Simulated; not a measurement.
# ZnWO6Sr2, a composed functional: a self-consistent calculation at fixed positions

Program: an electronic-structure code (development build), plane waves with its own PAW datasets. The cell is a slab in vacuum. It was generated, and needn't be a real material.

## Input

Lengths are in Å, energies in eV and positions fractional. Keys for the starting density, mixing and convergence are left out.

```yaml
crystal:
  lattice:
    - [5.56041, 0.0, 0.0]
    - [0.032986, -5.692677, 0.0]
    - [0.0, 0.0, 19.07451702]
  atoms:
    - { symbol: Zn, position: [0.369871, 0.598447, 0.45157303] }
    - { symbol: W, position: [0.896967, 0.152292, 0.4515173] }
    - { symbol: O, position: [0.195469, 0.365662, 0.45041953] }
    - { symbol: O, position: [0.936096, 0.084033, 0.55437928] }
    - { symbol: O, position: [0.610914, 0.861215, 0.45003894] }
    - { symbol: O, position: [0.399185, 0.611557, 0.53856756] }
    - { symbol: O, position: [0.622993, 0.379355, 0.45111031] }
    - { symbol: O, position: [0.192886, 0.834714, 0.44562072] }
    - { symbol: Sr, position: [0.871223, 0.639482, 0.55382563] }
    - { symbol: Sr, position: [0.371072, 0.10516, 0.55252253] }
kpoints:
  mp_grid: { grid: [3, 3, 1], shift: [0.0, 0.5, 0.0] }
magnetization:
  spin_polarized: true
scf:
  occupations: { method: fermi_dirac }
hamiltonian:
  pseudopotentials: { kind: paw }
  xc: { exchange: r2scan, correlation: pbe }
efield:
  axis: 3
  dipole_correction: true
  amplitude: 0.039
basis:
  ecutwfc: 500
```

## Result

- Free energy: -24237.9655 eV per cell, -2423.7965 eV per atom (its zero depends on the PAW datasets)
- Energy extrapolated to zero smearing: -24237.9332 eV per cell
- Valence electrons: 82
- k-points at the start of the run: 5
- Spin: collinear
- Total spin moment of the cell: about 0.0 μB

Electrons near each atom are the smooth valence density's integral over a sphere (radii in Å: Zn 1.40, W 1.40, O 0.95, Sr 1.40). The spheres may overlap, only waves up to 11 Å⁻¹ are summed, and the values aren't ionic charges. The spin moments are the program's own, from other spheres that don't overlap.

| Atom | Electrons | Spin moment, μB |
|---|---|---|
| Zn 1 | 14.38 | -0.10 |
| W 2 | 12.14 | 0.34 |
| O 3 | 5.80 | -0.04 |
| O 4 | 5.68 | 0.03 |
| O 5 | 5.56 | -0.17 |
| O 6 | 5.74 | -0.10 |
| O 7 | 5.69 | 0.00 |
| O 8 | 5.68 | -0.30 |
| Sr 9 | 7.97 | 0.00 |
| Sr 10 | 8.02 | 0.00 |

Long-wave Fourier components of the smooth valence density, as its integral over the cell times exp(-iG·r), in electrons:

| h k l | d, Å | Re | Im |
|---|---|---|---|
| 0 0 1 | 19.075 | -77.0 | -5.51 |
| 0 0 2 | 9.537 | 63.0 | 10.4 |
| 0 0 3 | 6.358 | -43.2 | -14.2 |
| 0 1 0 | 5.693 | -1.80 | 0.35 |
| 1 0 0 | 5.560 | -2.38 | -5.35 |
| 0 1 1 | 5.455 | 1.30 | 1.42 |
| 0 1 -1 | 5.455 | 2.52 | -2.15 |
| 1 0 1 | 5.338 | 1.10 | 6.64 |
| 1 0 -1 | 5.338 | 3.80 | 3.58 |
| 0 1 2 | 4.888 | -1.06 | -2.98 |
| 0 1 -2 | 4.888 | -3.30 | 3.76 |
| 1 0 2 | 4.804 | -0.12 | -7.29 |
| 1 0 -2 | 4.804 | -5.10 | -1.57 |
| 0 0 4 | 4.769 | 21.0 | 16.3 |

This state isn't known to be the ground state.
